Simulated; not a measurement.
# Fe6Tl2Se6, a composed functional: a self-consistent calculation at fixed positions

Program: an electronic-structure code (development build), plane waves with its own PAW datasets. The cell is a slab in vacuum. It was generated, and needn't be a real material.

## Input

Lengths are in Å, energies in eV and positions fractional. Keys for the starting density, mixing and convergence are left out.

```yaml
crystal:
  lattice:
    - [9.892945, 0.0, 0.0]
    - [-4.135874, -7.944301, 0.0]
    - [0.0, 0.0, 12.886655]
  atoms:
    - { symbol: Fe, position: [0.930981, 0.109852, 0.056969] }
    - { symbol: Fe, position: [0.960539, 0.088911, 0.24532] }
    - { symbol: Fe, position: [0.073487, 0.973846, 0.114812] }
    - { symbol: Fe, position: [0.840697, 0.768156, 0.197984] }
    - { symbol: Fe, position: [0.815259, 0.824952, 0.021944] }
    - { symbol: Fe, position: [0.684836, 0.92203, 0.176864] }
    - { symbol: Tl, position: [0.486945, 0.238012, 0.255132] }
    - { symbol: Tl, position: [0.32426, 0.659651, 0.023898] }
    - { symbol: Se, position: [0.186025, 0.314246, 0.144923] }
    - { symbol: Se, position: [0.327232, 0.037631, 0.040221] }
    - { symbol: Se, position: [0.00455, 0.67054, 0.089402] }
    - { symbol: Se, position: [0.569843, 0.598788, 0.118137] }
    - { symbol: Se, position: [0.459928, 0.877532, 0.258034] }
    - { symbol: Se, position: [0.83089, 0.275194, 0.196949] }
kpoints:
  mp_grid: { grid: [2, 3, 1], shift: [0.0, 0.0, 0.0] }
magnetization:
  spin_polarized: false
scf:
  occupations: { method: fermi_dirac, width: 0.0475 }
  lower_state_search: "off"
hamiltonian:
  pseudopotentials: { kind: paw }
  xc:
    exchange: { pbe: { weight: 1.0, kappa: 0.47, mu: 0.2215 } }
    correlation: { pbe: { weight: 1.0, beta: 0.0625 } }
basis:
  ecutwfc: 420
```

## Result

- Free energy: -82485.3553 eV per cell, -5891.8111 eV per atom (its zero depends on the PAW datasets)
- Energy extrapolated to zero smearing: -82485.2142 eV per cell
- Valence electrons: 218
- k-points at the start of the run: 4
- Spin: not polarised

Electrons near each atom are the smooth valence density's integral over a sphere (radii in Å: Fe 1.40, Tl 1.40, Se 1.40). The spheres may overlap, only waves up to 11 Å⁻¹ are summed, and the values aren't ionic charges.

| Atom | Electrons |
|---|---|
| Fe 1 | 15.48 |
| Fe 2 | 15.39 |
| Fe 3 | 15.62 |
| Fe 4 | 15.48 |
| Fe 5 | 15.40 |
| Fe 6 | 15.43 |
| Tl 7 | 11.12 |
| Tl 8 | 11.13 |
| Se 9 | 14.82 |
| Se 10 | 14.75 |
| Se 11 | 14.79 |
| Se 12 | 14.84 |
| Se 13 | 14.83 |
| Se 14 | 14.74 |

Long-wave Fourier components of the smooth valence density, as its integral over the cell times exp(-iG·r), in electrons:

| h k l | d, Å | Re | Im |
|---|---|---|---|
| 0 0 1 | 12.887 | 120 | -142 |
| 1 0 0 | 8.775 | 26.2 | 20.6 |
| 1 -1 0 | 8.011 | 39.8 | 21.9 |
| 0 1 0 | 7.944 | 53.7 | 18.9 |
| 1 0 1 | 7.253 | 50.6 | -11.0 |
| 1 0 -1 | 7.253 | 3.26 | 15.4 |
| 1 -1 1 | 6.803 | 51.5 | -15.9 |
| 1 -1 -1 | 6.803 | 13.3 | 28.9 |
| 0 1 1 | 6.763 | 23.9 | -12.4 |
| 0 1 -1 | 6.763 | 23.0 | 59.5 |
| 0 0 2 | 6.443 | -17.9 | -109 |
| 1 0 2 | 5.194 | 23.5 | -56.3 |
| 1 0 -2 | 5.194 | 0.59 | 4.73 |
| 1 -1 2 | 5.021 | 17.8 | -50.6 |

This state isn't known to be the ground state.
